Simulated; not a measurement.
# Rb2Br6W, PBE: a self-consistent calculation at fixed positions

Program: an electronic-structure code (development build), plane waves with its own PAW datasets. The cell matches entry 8104193 of the Crystallography Open Database, at 0.980 times its volume per atom.

## Input

Lengths are in Å, energies in eV and positions fractional. Keys for the starting density, mixing and convergence are left out.

```yaml
crystal:
  lattice:
    - [0.0, 5.210052, 5.210052]
    - [5.210052, 0.0, 5.210052]
    - [5.210052, 5.210052, 0.0]
  atoms:
    - { symbol: Rb, position: [0.25, 0.25, 0.25] }
    - { symbol: Rb, position: [0.75, 0.75, 0.75] }
    - { symbol: Br, position: [0.75979, 0.24021, 0.24021] }
    - { symbol: Br, position: [0.24021, 0.75979, 0.24021] }
    - { symbol: Br, position: [0.24021, 0.75979, 0.75979] }
    - { symbol: Br, position: [0.75979, 0.24021, 0.75979] }
    - { symbol: Br, position: [0.24021, 0.24021, 0.75979] }
    - { symbol: Br, position: [0.75979, 0.75979, 0.24021] }
    - { symbol: W, position: [0.0, 0.0, 0.0] }
kpoints:
  mp_grid: { grid: [3, 3, 3], shift: [0.0, 0.0, 0.0] }
magnetization:
  spin_polarized: false
scf:
  occupations: { method: fermi_dirac, width: 0.0822 }
  lower_state_search: "off"
hamiltonian:
  pseudopotentials: { kind: paw }
  xc: pbe
basis:
  ecutwfc: 420
```

## Result

- Free energy: -33627.8803 eV per cell, -3736.4311 eV per atom (its zero depends on the PAW datasets)
- Energy extrapolated to zero smearing: -33627.7842 eV per cell
- Valence electrons: 74
- k-points at the start of the run: 4
- Spin: not polarised

Electrons near each atom are the smooth valence density's integral over a sphere (radii in Å: Rb 1.40, Br 1.40, W 1.40). The spheres may overlap, only waves up to 11 Å⁻¹ are summed, and the values aren't ionic charges.

| Atom | Electrons |
|---|---|
| Rb 1 | 7.44 |
| Rb 2 | 7.44 |
| Br 3 | 6.14 |
| Br 4 | 6.14 |
| Br 5 | 6.14 |
| Br 6 | 6.14 |
| Br 7 | 6.14 |
| Br 8 | 6.14 |
| W 9 | 12.39 |

Long-wave Fourier components of the smooth valence density, as its integral over the cell times exp(-iG·r), in electrons:

| h k l | d, Å | Re | Im |
|---|---|---|---|
| 0 0 1 | 6.016 | 13.7 | 0.00 |
| 0 1 0 | 6.016 | 13.7 | 0.00 |
| 1 0 0 | 6.016 | 13.7 | 0.00 |
| 1 1 1 | 6.016 | 13.7 | 0.00 |
| 0 1 1 | 5.210 | 8.27 | 0.00 |
| 1 0 1 | 5.210 | 8.27 | 0.00 |
| 1 1 0 | 5.210 | 8.27 | 0.00 |
| 0 1 -1 | 3.684 | 11.4 | 0.00 |
| 1 0 -1 | 3.684 | 11.4 | 0.00 |
| 1 1 2 | 3.684 | 11.4 | 0.00 |
| 1 2 1 | 3.684 | 11.4 | 0.00 |
| 1 -1 0 | 3.684 | 11.4 | 0.00 |
| 2 1 1 | 3.684 | 11.4 | 0.00 |
| 0 1 2 | 3.142 | 7.24 | 0.00 |

This state isn't known to be the ground state.
